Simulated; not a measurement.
# O2KCr, BLYP: a self-consistent calculation at fixed positions

Program: an electronic-structure code (development build), plane waves with its own PAW datasets. The cell is a known structure type with other elements put in, at an estimated volume. It was generated, and needn't be a real material.

## Input

Lengths are in Å, energies in eV and positions fractional. Keys for the starting density, mixing and convergence are left out.

```yaml
crystal:
  lattice:
    - [3.189891, 0.0, 0.0]
    - [-1.594945, 2.762527, 0.0]
    - [0.0, -1.841682, 6.218727]
  atoms:
    - { symbol: O, position: [0.276, 0.552, 0.828] }
    - { symbol: O, position: [0.724, 0.448, 0.172] }
    - { symbol: K, position: [0.5, 0.0, 0.5] }
    - { symbol: Cr, position: [0.0, 0.0, 0.0] }
kpoints:
  mp_grid: { grid: [7, 7, 3], shift: [0.0, 0.5, 0.5] }
magnetization:
  spin_polarized: false
scf:
  occupations: { method: fermi_dirac }
  lower_state_search: "off"
hamiltonian:
  pseudopotentials: { kind: paw }
  xc: blyp
basis:
  ecutwfc: 420
```

## Result

- Free energy: -6067.8597 eV per cell, -1516.9649 eV per atom (its zero depends on the PAW datasets)
- Energy extrapolated to zero smearing: -6067.7543 eV per cell
- Valence electrons: 35
- k-points at the start of the run: 44
- Spin: not polarised

Electrons near each atom are the smooth valence density's integral over a sphere (radii in Å: O 0.95, K 1.40, Cr 1.40). The spheres may overlap, only waves up to 11 Å⁻¹ are summed, and the values aren't ionic charges.

| Atom | Electrons |
|---|---|
| O 1 | 5.61 |
| O 2 | 5.61 |
| K 3 | 7.92 |
| Cr 4 | 13.33 |

Long-wave Fourier components of the smooth valence density, as its integral over the cell times exp(-iG·r), in electrons:

| h k l | d, Å | Re | Im |
|---|---|---|---|
| 0 0 1 | 6.219 | 10.3 | 0.00 |
| 0 0 2 | 3.109 | 9.36 | 0.00 |
| 0 1 -1 | 2.733 | 2.74 | 0.00 |
| 1 -1 0 | 2.733 | 2.74 | 0.00 |
| 1 0 0 | 2.733 | 2.74 | 0.00 |
| 0 1 0 | 2.649 | 5.21 | 0.00 |
| 1 0 -1 | 2.649 | 5.21 | 0.00 |
| 1 -1 1 | 2.649 | 5.21 | 0.00 |
| 1 -1 -1 | 2.377 | 17.7 | 0.00 |
| 0 1 -2 | 2.377 | 17.7 | 0.00 |
| 1 0 1 | 2.377 | 17.7 | 0.00 |
| 1 -1 2 | 2.220 | -1.13 | 0.00 |
| 1 0 -2 | 2.220 | -1.13 | 0.00 |
| 0 1 1 | 2.220 | -1.13 | 0.00 |

This state isn't known to be the ground state.
